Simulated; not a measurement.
# Lu2Si2O7, PBE: a self-consistent calculation at fixed positions

Program: an electronic-structure code (development build), plane waves with its own PAW datasets. The cell is a slab in vacuum. It was generated, and needn't be a real material.

## Input

Lengths are in Å, energies in eV and positions fractional. Keys for the starting density, mixing and convergence are left out.

```yaml
crystal:
  lattice:
    - [5.902642, 0.0, 0.0]
    - [-1.439378, 5.539521, 0.0]
    - [0.0, 0.0, 22.36791755]
  atoms:
    - { symbol: Lu, position: [0.287593, 0.696008, 0.41932785] }
    - { symbol: Lu, position: [0.7189, 0.329634, 0.42228696] }
    - { symbol: Si, position: [0.322999, 0.350176, 0.53675511] }
    - { symbol: Si, position: [0.844399, 0.843757, 0.49849882] }
    - { symbol: O, position: [0.08677, 0.116319, 0.52811753] }
    - { symbol: O, position: [0.454226, 0.46402, 0.48324439] }
    - { symbol: O, position: [0.752816, 0.740939, 0.56364453] }
    - { symbol: O, position: [0.526656, 0.252501, 0.58067215] }
    - { symbol: O, position: [0.981765, 0.65528, 0.46438825] }
    - { symbol: O, position: [0.66177, 0.996575, 0.45582585] }
    - { symbol: O, position: [0.244882, 0.543958, 0.5774038] }
kpoints:
  mp_grid: { grid: [3, 3, 1], shift: [0.5, 0.5, 0.0] }
magnetization:
  spin_polarized: false
scf:
  occupations: { method: fermi_dirac }
hamiltonian:
  pseudopotentials: { kind: paw }
  xc: pbe
basis:
  ecutwfc: 420
efield:
  axis: 3
  dipole_correction: true
```

## Result

- Free energy: -34706.6691 eV per cell, -3155.1517 eV per atom (its zero depends on the PAW datasets)
- Energy extrapolated to zero smearing: -34706.4712 eV per cell
- Valence electrons: 100
- k-points at the start of the run: 5
- Spin: not polarised

Electrons near each atom are the smooth valence density's integral over a sphere (radii in Å: Lu 1.40, Si 1.40, O 0.95). The spheres may overlap, only waves up to 11 Å⁻¹ are summed, and the values aren't ionic charges.

| Atom | Electrons |
|---|---|
| Lu 1 | 22.82 |
| Lu 2 | 22.92 |
| Si 3 | 7.46 |
| Si 4 | 5.43 |
| O 5 | 5.70 |
| O 6 | 5.92 |
| O 7 | 5.57 |
| O 8 | 5.40 |
| O 9 | 5.83 |
| O 10 | 5.74 |
| O 11 | 5.56 |

Long-wave Fourier components of the smooth valence density, as its integral over the cell times exp(-iG·r), in electrons:

| h k l | d, Å | Re | Im |
|---|---|---|---|
| 0 0 1 | 22.368 | -90.5 | -17.0 |
| 0 0 2 | 11.184 | 64.9 | 29.1 |
| 0 0 3 | 7.456 | -30.7 | -33.4 |
| 1 0 0 | 5.713 | -12.2 | 1.82 |
| 0 0 4 | 5.592 | -3.10 | 29.8 |
| 0 1 0 | 5.540 | -22.4 | 2.67 |
| 1 0 1 | 5.535 | 12.3 | 0.59 |
| 1 0 -1 | 5.535 | 8.41 | -4.59 |
| 0 1 1 | 5.377 | 22.3 | 3.46 |
| 0 1 -1 | 5.377 | 16.9 | -8.30 |
| 1 0 2 | 5.088 | -9.32 | -2.31 |
| 1 0 -2 | 5.088 | -1.74 | 7.04 |
| 0 1 2 | 4.964 | -16.7 | -8.46 |
| 0 1 -2 | 4.964 | -7.34 | 11.9 |

This state isn't known to be the ground state.
